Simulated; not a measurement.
# Ca2Se2Te, r2SCAN with spin-orbit coupling: a self-consistent calculation at fixed positions

Program: an electronic-structure code (development build), plane waves with its own PAW datasets. The cell is a crystal's, with a point defect. It was generated, and needn't be a real material.

## Input

Lengths are in Å, energies in eV and positions fractional. Keys for the starting density, mixing and convergence are left out.

```yaml
crystal:
  lattice:
    - [-3.010695, 6.173725, 3.059517]
    - [3.301594, -0.002052, 3.354522]
    - [3.312698, 3.244443, -0.013157]
  atoms:
    - { symbol: Ca, position: [0.000477, 0.993573, 0.011011] }
    - { symbol: Ca, position: [0.48843, 0.494891, 0.998406] }
    - { symbol: Se, position: [0.280779, 0.741579, 0.512789] }
    - { symbol: Se, position: [0.755366, 0.307028, 0.469462] }
    - { symbol: Te, position: [0.363061, 0.135616, 0.709958] }
kpoints:
  mp_grid: { grid: [3, 5, 5], shift: [0.0, 0.0, 0.0] }
magnetization:
  noncollinear: true
  spin_orbit: true
scf:
  occupations: { method: fermi_dirac }
hamiltonian:
  pseudopotentials: { kind: paw_fr }
  xc: r2scan
basis:
  ecutwfc: 500
```

## Result

- Free energy: -21578.5235 eV per cell, -4315.7047 eV per atom (its zero depends on the PAW datasets)
- Energy extrapolated to zero smearing: -21578.4885 eV per cell
- Valence electrons: 68
- k-points at the start of the run: 38
- Spin: spinor wavefunctions, with every site's spin moment under 0.01 μB

Electrons near each atom are the smooth valence density's integral over a sphere (radii in Å: Ca 1.40, Se 1.40, Te 1.40). The spheres may overlap, only waves up to 11 Å⁻¹ are summed, and the values aren't ionic charges.

| Atom | Electrons |
|---|---|
| Ca 1 | 8.47 |
| Ca 2 | 8.62 |
| Se 3 | 15.18 |
| Se 4 | 15.05 |
| Te 5 | 14.56 |

Long-wave Fourier components of the smooth valence density, as its integral over the cell times exp(-iG·r), in electrons:

| h k l | d, Å | Re | Im |
|---|---|---|---|
| 1 0 0 | 7.107 | -11.7 | -11.2 |
| 0 1 0 | 4.025 | 2.41 | -8.05 |
| 0 1 1 | 3.977 | 8.29 | 9.06 |
| 1 0 1 | 3.925 | 15.7 | -6.54 |
| 0 0 1 | 3.799 | -14.2 | 9.09 |
| 1 -1 0 | 3.775 | -9.06 | -12.1 |
| 1 1 1 | 3.775 | -8.22 | -5.05 |
| 2 0 0 | 3.554 | -12.2 | 16.9 |
| 1 1 0 | 3.282 | 23.9 | -5.33 |
| 1 -1 -1 | 3.229 | 24.6 | 1.03 |
| 2 0 1 | 3.160 | 23.8 | -7.17 |
| 1 0 -1 | 2.971 | -6.66 | 7.75 |
| 2 1 1 | 2.927 | -6.52 | 2.11 |
| 2 -1 0 | 2.908 | -0.19 | 3.38 |

This state isn't known to be the ground state.
